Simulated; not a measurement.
# NLi3, r2SCAN: a self-consistent calculation at fixed positions

Program: an electronic-structure code (development build), plane waves with its own PAW datasets. The cell is a slab in vacuum. It was generated, and needn't be a real material.

## Input

Lengths are in Å, energies in eV and positions fractional. Keys for the starting density, mixing and convergence are left out.

```yaml
crystal:
  lattice:
    - [3.545769, 0.0, 0.0]
    - [0.0499, -3.933049, 0.0]
    - [0.0, 0.0, 19.4216548]
  atoms:
    - { symbol: "N", position: [0.253754, 0.960456, 0.50534525] }
    - { symbol: Li, position: [0.269533, 0.501645, 0.5044895] }
    - { symbol: Li, position: [0.785777, 0.991418, 0.56234419] }
    - { symbol: Li, position: [0.713044, 0.002953, 0.43765581] }
kpoints:
  mp_grid: { grid: [5, 5, 1], shift: [0.0, 0.5, 0.0] }
magnetization:
  spin_polarized: false
scf:
  occupations: { method: fermi_dirac, width: 0.0683 }
  lower_state_search: "off"
hamiltonian:
  pseudopotentials: { kind: paw }
  xc: r2scan
efield:
  axis: 3
  dipole_correction: true
basis:
  ecutwfc: 500
```

## Result

- Free energy: -1000.7097 eV per cell, -250.1774 eV per atom (its zero depends on the PAW datasets)
- Energy extrapolated to zero smearing: -1000.7076 eV per cell
- Valence electrons: 14
- k-points at the start of the run: 13
- Spin: not polarised

Electrons near each atom are the smooth valence density's integral over a sphere (radii in Å: N 1.02, Li 1.40). The spheres may overlap, only waves up to 11 Å⁻¹ are summed, and the values aren't ionic charges.

| Atom | Electrons |
|---|---|
| N 1 | 4.67 |
| Li 2 | 3.33 |
| Li 3 | 2.88 |
| Li 4 | 2.68 |

Long-wave Fourier components of the smooth valence density, as its integral over the cell times exp(-iG·r), in electrons:

| h k l | d, Å | Re | Im |
|---|---|---|---|
| 0 0 1 | 19.422 | -13.4 | 0.26 |
| 0 0 2 | 9.711 | 11.8 | -0.51 |
| 0 0 3 | 6.474 | -9.64 | 0.72 |
| 0 0 4 | 4.855 | 7.21 | -0.89 |
| 0 1 0 | 3.933 | 6.31 | 1.21 |
| 0 0 5 | 3.884 | -4.90 | 1.01 |
| 0 1 1 | 3.855 | -6.03 | -1.10 |
| 0 1 -1 | 3.855 | -5.86 | -1.27 |
| 0 1 2 | 3.645 | 5.09 | 0.95 |
| 0 1 -2 | 3.645 | 4.76 | 1.28 |
| 1 0 0 | 3.546 | -0.35 | -2.42 |
| 1 0 1 | 3.488 | 0.53 | 2.93 |
| 1 0 -1 | 3.488 | 0.16 | 2.31 |
| 0 1 3 | 3.361 | -3.65 | -0.79 |

This state isn't known to be the ground state.
